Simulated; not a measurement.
# La4Ni2O8, PBE +U: a self-consistent calculation at fixed positions

Program: an electronic-structure code (development build), plane waves with its own PAW datasets. The cell matches entry 1533571 of the Crystallography Open Database, at 0.989 times its volume per atom.

## Input

Lengths are in Å, energies in eV and positions fractional. Keys for the starting density, mixing and convergence are left out.

```yaml
crystal:
  lattice:
    - [-1.93512981, 1.93512981, 6.35340139]
    - [3.87025963, -3.87025963, 12.70680277]
    - [1.93512981, 1.93512981, -6.35340139]
  symmetry: { detect: false, time_reversal: true }
  atoms:
    - { symbol: La, position: [0.3618, 0.1809, 0.0] }
    - { symbol: La, position: [0.3618, 0.6809, 0.0] }
    - { symbol: La, position: [0.6382, 0.3191, 0.0] }
    - { symbol: La, position: [0.6382, 0.8191, 0.0] }
    - { symbol: Ni, position: [0.0, 0.0, 0.0], spin: 2.0 }
    - { symbol: Ni, position: [0.0, 0.5, 0.0], spin: 2.0 }
    - { symbol: O, position: [0.5, 0.0, 0.5] }
    - { symbol: O, position: [0.5, 0.5, 0.5] }
    - { symbol: O, position: [0.0, 0.25, 0.5] }
    - { symbol: O, position: [0.0, 0.75, 0.5] }
    - { symbol: O, position: [0.175, 0.0875, 0.0] }
    - { symbol: O, position: [0.175, 0.5875, 0.0] }
    - { symbol: O, position: [0.825, 0.4125, 0.0] }
    - { symbol: O, position: [0.825, 0.9125, 0.0] }
kpoints:
  mp_grid: { grid: [5, 3, 7], shift: [0.5, 0.5, 0.0] }
magnetization:
  spin_polarized: true
scf:
  occupations: { method: fermi_dirac }
  lower_state_search: standard
hamiltonian:
  pseudopotentials: { kind: paw }
  xc: pbe
  hubbard:
    projectors: all-electron-ortho-atomic
    sites: [{ species: Ni, l: d, u_eff: 1.98 }]
basis:
  ecutwfc: 420
```

## Result

- Free energy: -41234.4389 eV per cell, -2945.3171 eV per atom (its zero depends on the PAW datasets)
- Energy extrapolated to zero smearing: -41234.4319 eV per cell
- Valence electrons: 128
- k-points at the start of the run: 53
- Spin: collinear
- Total spin moment of the cell: about 0.0 μB

Electrons near each atom are the smooth valence density's integral over a sphere (radii in Å: La 1.40, Ni 1.38, O 0.95). The spheres may overlap, only waves up to 11 Å⁻¹ are summed, and the values aren't ionic charges. The spin moments are the program's own, from other spheres that don't overlap.

| Atom | Electrons | Spin moment, μB |
|---|---|---|
| La 1 | 8.19 | 0.01 |
| La 2 | 8.19 | -0.01 |
| La 3 | 8.19 | -0.01 |
| La 4 | 8.19 | 0.01 |
| Ni 5 | 18.25 | 1.48 |
| Ni 6 | 18.25 | -1.48 |
| O 7 | 5.74 | 0.08 |
| O 8 | 5.74 | -0.08 |
| O 9 | 5.74 | 0.00 |
| O 10 | 5.74 | 0.00 |
| O 11 | 5.61 | 0.06 |
| O 12 | 5.61 | -0.06 |
| O 13 | 5.61 | -0.06 |
| O 14 | 5.61 | 0.06 |

Long-wave Fourier components of the smooth valence density, as its integral over the cell times exp(-iG·r), in electrons:

| h k l | d, Å | Re | Im |
|---|---|---|---|
| 1 2 -1 | 6.353 | 37.3 | 0.00 |
| 1 0 -1 | 3.702 | 24.4 | 0.00 |
| 0 2 0 | 3.702 | 24.4 | 0.00 |
| 0 2 -1 | 3.702 | 24.4 | 0.00 |
| 1 0 0 | 3.702 | 24.4 | 0.00 |
| 2 4 -2 | 3.177 | 24.0 | 0.00 |
| 2 2 -2 | 2.857 | 21.7 | 0.00 |
| 1 4 -1 | 2.857 | 21.7 | 0.00 |
| 1 4 -2 | 2.857 | 21.7 | 0.00 |
| 2 2 -1 | 2.857 | 21.7 | 0.00 |
| 1 -2 0 | 2.737 | 39.6 | 0.00 |
| 0 0 1 | 2.737 | 39.6 | 0.00 |
| 2 0 -1 | 2.513 | -2.57 | 0.00 |
| 0 4 -1 | 2.513 | -2.57 | 0.00 |

This state isn't known to be the ground state.
